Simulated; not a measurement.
# Rh4Eu2, LDA with spin-orbit coupling: a self-consistent calculation at fixed positions

Program: an electronic-structure code (development build), plane waves with its own PAW datasets. The cell is strained, with displaced atoms. It was generated, and needn't be a real material.

## Input

Lengths are in Å, energies in eV and positions fractional. Keys for the starting density, mixing and convergence are left out.

```yaml
crystal:
  lattice:
    - [-0.007619, 3.828351, 3.817853]
    - [3.825644, -0.010105, 3.820339]
    - [3.820728, 3.825921, -0.005189]
  atoms:
    - { symbol: Rh, position: [0.623786, 0.636131, 0.620858], spin: 1, spin_axis: [-0.54193, 0.76876, 0.33958] }
    - { symbol: Rh, position: [0.125507, 0.622067, 0.625581], spin: 1, spin_axis: [-0.54193, 0.76876, 0.33958] }
    - { symbol: Rh, position: [0.632711, 0.630463, 0.119307], spin: 1, spin_axis: [-0.54193, 0.76876, 0.33958] }
    - { symbol: Rh, position: [0.639301, 0.119161, 0.619002], spin: 1, spin_axis: [-0.54193, 0.76876, 0.33958] }
    - { symbol: Eu, position: [0.006284, 0.997202, 0.009209], spin: 7, spin_axis: [-0.54193, 0.76876, 0.33958] }
    - { symbol: Eu, position: [0.261613, 0.239347, 0.250264], spin: 7, spin_axis: [-0.54193, 0.76876, 0.33958] }
kpoints:
  mp_grid: { grid: [4, 4, 4], shift: [0.0, 0.0, 0.0] }
magnetization:
  noncollinear: true
  spin_orbit: true
scf:
  occupations: { method: fermi_dirac }
hamiltonian:
  pseudopotentials: { kind: paw_fr }
  xc: lda
basis:
  ecutwfc: 420
```

## Result

- Free energy: -42273.5915 eV per cell, -7045.5986 eV per atom (its zero depends on the PAW datasets)
- Energy extrapolated to zero smearing: -42273.3856 eV per cell
- Valence electrons: 102
- k-points at the start of the run: 64
- Spin: spinor wavefunctions
- Total spin moment of the cell: about (5.2, 8.1, 8.0) μB

Electrons near each atom are the smooth valence density's integral over a sphere (radii in Å: Rh 1.40, Eu 1.40). The spheres may overlap, only waves up to 11 Å⁻¹ are summed, and the values aren't ionic charges. The spin moments are the program's own, under a smooth weight round each atom that overlaps its neighbours', so an atom can show some of a neighbour's spin and they needn't add up to the total.

| Atom | Electrons | Spin moment (x, y, z), μB |
|---|---|---|
| Rh 1 | 16.28 | -0.07, -0.11, -0.10 |
| Rh 2 | 16.28 | -0.07, -0.11, -0.10 |
| Rh 3 | 16.28 | -0.07, -0.11, -0.10 |
| Rh 4 | 16.28 | -0.07, -0.10, -0.10 |
| Eu 5 | 14.87 | 2.56, 3.98, 3.91 |
| Eu 6 | 14.86 | 2.57, 3.99, 3.89 |

Long-wave Fourier components of the smooth valence density, as its integral over the cell times exp(-iG·r), in electrons:

| h k l | d, Å | Re | Im |
|---|---|---|---|
| 0 1 0 | 4.426 | -4.52 | 7.99 |
| 1 0 0 | 4.422 | -6.24 | 7.29 |
| 0 0 1 | 4.418 | -6.85 | 5.60 |
| 1 1 1 | 4.410 | -6.65 | -7.44 |
| 1 0 1 | 3.832 | -0.01 | -0.24 |
| 0 1 1 | 3.827 | -1.31 | -1.25 |
| 1 1 0 | 3.822 | -1.36 | -0.14 |
| 1 -1 0 | 2.712 | 17.3 | 0.35 |
| 0 1 -1 | 2.709 | 17.3 | 1.24 |
| 1 0 -1 | 2.705 | 17.3 | -1.06 |
| 1 1 2 | 2.704 | 17.3 | -0.78 |
| 2 1 1 | 2.703 | 17.1 | -3.49 |
| 1 2 1 | 2.703 | 17.3 | 0.30 |
| 1 -1 1 | 2.313 | 16.7 | -20.8 |

This state isn't known to be the ground state.
